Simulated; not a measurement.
# H4O4Pb4Br4, PBE: a self-consistent calculation at fixed positions

Program: an electronic-structure code (development build), plane waves with its own PAW datasets. The cell is strained, with displaced atoms. It was generated, and needn't be a real material.

## Input

Lengths are in Å, energies in eV and positions fractional. Keys for the starting density, mixing and convergence are left out.

```yaml
crystal:
  lattice:
    - [7.103589, -0.254387, 0.126285]
    - [-0.140712, 3.989787, 0.057908]
    - [0.171232, 0.14195, 9.909922]
  atoms:
    - { symbol: H, position: [0.290824, 0.255102, 0.388086] }
    - { symbol: H, position: [0.190844, 0.751984, 0.882158] }
    - { symbol: H, position: [0.811121, 0.242383, 0.111609] }
    - { symbol: H, position: [0.698766, 0.757955, 0.613377] }
    - { symbol: O, position: [0.369562, 0.261376, 0.458717] }
    - { symbol: O, position: [0.126906, 0.74344, 0.960762] }
    - { symbol: O, position: [0.890057, 0.270563, 0.027641] }
    - { symbol: O, position: [0.626, 0.75878, 0.547794] }
    - { symbol: Pb, position: [0.203928, 0.244421, 0.070769] }
    - { symbol: Pb, position: [0.30578, 0.752833, 0.588396] }
    - { symbol: Pb, position: [0.68846, 0.242924, 0.42141] }
    - { symbol: Pb, position: [0.808457, 0.732198, 0.919906] }
    - { symbol: Br, position: [0.058609, 0.743664, 0.319198] }
    - { symbol: Br, position: [0.446408, 0.265529, 0.817736] }
    - { symbol: Br, position: [0.549021, 0.769739, 0.173356] }
    - { symbol: Br, position: [0.954419, 0.256781, 0.674906] }
kpoints:
  mp_grid: { grid: [3, 5, 2], shift: [0.0, 0.0, 0.0] }
magnetization:
  spin_polarized: false
scf:
  occupations: { method: fermi_dirac }
  lower_state_search: "off"
hamiltonian:
  pseudopotentials: { kind: paw }
  xc: pbe
basis:
  ecutwfc: 420
```

## Result

- Free energy: -61096.4751 eV per cell, -3818.5297 eV per atom (its zero depends on the PAW datasets)
- Energy extrapolated to zero smearing: -61096.4751 eV per cell
- Valence electrons: 112
- k-points at the start of the run: 16
- Spin: not polarised

Electrons near each atom are the smooth valence density's integral over a sphere (radii in Å: H 0.66, O 0.95, Pb 1.40, Br 1.40). The spheres may overlap, only waves up to 11 Å⁻¹ are summed, and the values aren't ionic charges.

| Atom | Electrons |
|---|---|
| H 1 | 1.21 |
| H 2 | 1.30 |
| H 3 | 1.00 |
| H 4 | 1.44 |
| O 5 | 5.91 |
| O 6 | 5.95 |
| O 7 | 5.86 |
| O 8 | 5.99 |
| Pb 9 | 11.93 |
| Pb 10 | 11.90 |
| Pb 11 | 11.90 |
| Pb 12 | 11.94 |
| Br 13 | 6.08 |
| Br 14 | 6.10 |
| Br 15 | 6.08 |
| Br 16 | 6.09 |

Long-wave Fourier components of the smooth valence density, as its integral over the cell times exp(-iG·r), in electrons:

| h k l | d, Å | Re | Im |
|---|---|---|---|
| 0 0 1 | 9.902 | 0.81 | 2.08 |
| 1 0 0 | 7.087 | -0.29 | -1.69 |
| 1 0 1 | 5.865 | 20.7 | -0.28 |
| 1 0 -1 | 5.665 | 20.4 | -1.27 |
| 0 0 2 | 4.951 | 29.9 | -0.15 |
| 1 0 2 | 4.130 | -15.7 | 1.47 |
| 1 0 -2 | 3.991 | 17.3 | -1.48 |
| 0 1 0 | 3.981 | -1.29 | 0.03 |
| 0 1 1 | 3.733 | -10.9 | -0.92 |
| 0 1 -1 | 3.655 | 7.87 | 1.52 |
| 1 -1 0 | 3.582 | -0.74 | -0.76 |
| 2 0 0 | 3.543 | -16.1 | 0.12 |
| 1 -1 -1 | 3.378 | 14.4 | -1.96 |
| 2 0 1 | 3.376 | -12.0 | 1.01 |

This state isn't known to be the ground state.
